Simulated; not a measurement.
# KAlS2O8, r2SCAN: a self-consistent calculation at fixed positions

Program: an electronic-structure code (development build), plane waves with its own PAW datasets. The cell is strained, with displaced atoms. It was generated, and needn't be a real material.

## Input

Lengths are in Å, energies in eV and positions fractional. Keys for the starting density, mixing and convergence are left out.

```yaml
crystal:
  lattice:
    - [4.696774, -0.033744, -0.042227]
    - [-2.37761, 4.112965, 0.035293]
    - [-0.071425, 0.027693, 8.014032]
  atoms:
    - { symbol: K, position: [0.010923, 0.981757, 0.005798] }
    - { symbol: Al, position: [0.978611, 0.031324, 0.488073] }
    - { symbol: S, position: [0.351911, 0.637233, 0.222132] }
    - { symbol: S, position: [0.657605, 0.321468, 0.781978] }
    - { symbol: O, position: [0.368762, 0.692672, 0.04681] }
    - { symbol: O, position: [0.618472, 0.296013, 0.979302] }
    - { symbol: O, position: [0.359691, 0.361187, 0.329424] }
    - { symbol: O, position: [0.656784, 0.962312, 0.317241] }
    - { symbol: O, position: [0.022134, 0.625031, 0.328549] }
    - { symbol: O, position: [0.381707, 0.412672, 0.673561] }
    - { symbol: O, position: [0.957674, 0.653579, 0.704498] }
    - { symbol: O, position: [0.686903, 0.012232, 0.702114] }
kpoints:
  mp_grid: { grid: [5, 5, 3], shift: [0.0, 0.5, 0.5] }
magnetization:
  spin_polarized: false
scf:
  occupations: { method: gaussian, width: 0.165 }
  lower_state_search: "off"
hamiltonian:
  pseudopotentials: { kind: paw }
  xc: r2scan
basis:
  ecutwfc: 500
```

## Result

- Free energy: -8437.0278 eV per cell, -703.0857 eV per atom (its zero depends on the PAW datasets)
- Energy extrapolated to zero smearing: -8437.0278 eV per cell
- Valence electrons: 72
- k-points at the start of the run: 38
- Spin: not polarised

Electrons near each atom are the smooth valence density's integral over a sphere (radii in Å: K 1.40, Al 1.40, S 1.32, O 0.95). The spheres may overlap, only waves up to 11 Å⁻¹ are summed, and the values aren't ionic charges.

| Atom | Electrons |
|---|---|
| K 1 | 7.91 |
| Al 2 | 1.75 |
| S 3 | 8.29 |
| S 4 | 7.27 |
| O 5 | 5.96 |
| O 6 | 5.74 |
| O 7 | 5.81 |
| O 8 | 5.79 |
| O 9 | 5.61 |
| O 10 | 5.56 |
| O 11 | 5.74 |
| O 12 | 5.67 |

Long-wave Fourier components of the smooth valence density, as the integral over the cell of the density times exp(-iG·r), in electrons:

| h k l | d, Å | Re | Im |
|---|---|---|---|
| 0 0 1 | 8.013 | 5.11 | -0.61 |
| 1 -1 0 | 4.099 | 0.18 | 1.99 |
| 0 1 0 | 4.096 | -3.98 | 2.03 |
| 1 0 0 | 4.049 | -5.73 | 1.77 |
| 0 0 2 | 4.006 | -10.6 | 0.95 |
| 1 -1 -1 | 3.678 | -8.53 | -3.01 |
| 0 1 1 | 3.657 | 10.4 | 0.59 |
| 0 1 -1 | 3.637 | -2.17 | -0.15 |
| 1 0 -1 | 3.632 | 8.00 | -1.07 |
| 1 -1 1 | 3.622 | 7.77 | -1.88 |
| 1 0 1 | 3.596 | -9.72 | 0.58 |
| 1 -1 -2 | 2.893 | -0.31 | -1.22 |
| 0 1 2 | 2.874 | 9.50 | -1.35 |
| 1 0 -2 | 2.865 | 4.57 | -4.18 |

This state isn't known to be the ground state.
